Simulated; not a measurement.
# Ti2Na2O4, r2SCAN: a self-consistent calculation at fixed positions

Program: an electronic-structure code (development build), plane waves with its own PAW datasets. The cell is a known structure type with other elements put in, at an estimated volume. It was generated, and needn't be a real material.

## Input

Lengths are in Å, energies in eV and positions fractional. Keys for the starting density, mixing and convergence are left out.

```yaml
crystal:
  lattice:
    - [0.0, 5.25984958, 0.0]
    - [3.03677598, 0.0, 0.0]
    - [0.0, -1.75327986, 5.53110037]
  atoms:
    - { symbol: Ti, position: [0.0, 0.5, 0.5] }
    - { symbol: Ti, position: [0.5, 0.0, 0.5] }
    - { symbol: Na, position: [0.0, 0.0, 0.0] }
    - { symbol: Na, position: [0.5, 0.5, 0.0] }
    - { symbol: O, position: [0.235, 0.0, 0.705] }
    - { symbol: O, position: [0.735, 0.5, 0.705] }
    - { symbol: O, position: [0.265, 0.5, 0.295] }
    - { symbol: O, position: [0.765, 0.0, 0.295] }
kpoints:
  mp_grid: { grid: [4, 6, 3], shift: [0.5, 0.0, 0.5] }
magnetization:
  spin_polarized: true
scf:
  occupations: { method: methfessel_paxton, width: 0.2389 }
hamiltonian:
  pseudopotentials: { kind: paw }
  xc: r2scan
basis:
  ecutwfc: 500
```

## Result

- Free energy: -10271.5027 eV per cell, -1283.9378 eV per atom (its zero depends on the PAW datasets)
- Energy extrapolated to zero smearing: -10271.5057 eV per cell
- Valence electrons: 66
- k-points at the start of the run: 24
- Spin: collinear
- Total spin moment of the cell: about 2.0 μB

Electrons near each atom are the smooth valence density's integral over a sphere (radii in Å: Ti 1.40, Na 1.40, O 0.95). The spheres may overlap, only waves up to 11 Å⁻¹ are summed, and the values aren't ionic charges. The spin moments are the program's own, from other spheres that don't overlap.

| Atom | Electrons | Spin moment, μB |
|---|---|---|
| Ti 1 | 11.36 | 0.68 |
| Ti 2 | 11.36 | 0.68 |
| Na 3 | 8.47 | 0.00 |
| Na 4 | 8.47 | 0.00 |
| O 5 | 5.75 | 0.01 |
| O 6 | 5.75 | 0.01 |
| O 7 | 5.75 | 0.01 |
| O 8 | 5.75 | 0.01 |

Long-wave Fourier components of the smooth valence density, as its integral over the cell times exp(-iG·r), in electrons:

| h k l | d, Å | Re | Im |
|---|---|---|---|
| 0 0 1 | 5.531 | -10.2 | 0.00 |
| 0 0 2 | 2.766 | 11.8 | 0.00 |
| 1 1 0 | 2.598 | 1.26 | 0.00 |
| 1 -1 0 | 2.598 | 1.26 | 0.00 |
| 2 0 -1 | 2.598 | 1.25 | 0.00 |
| 2 0 0 | 2.507 | 9.17 | 0.00 |
| 1 1 -1 | 2.507 | 9.18 | 0.00 |
| 1 -1 -1 | 2.507 | 9.18 | 0.00 |
| 1 1 1 | 2.221 | 35.5 | 0.00 |
| 1 -1 1 | 2.221 | 35.5 | 0.00 |
| 2 0 -2 | 2.221 | 35.5 | 0.00 |
| 2 0 1 | 2.061 | 6.58 | 0.00 |
| 1 1 -2 | 2.061 | 6.57 | 0.00 |
| 1 -1 -2 | 2.061 | 6.57 | 0.00 |

This state isn't known to be the ground state.
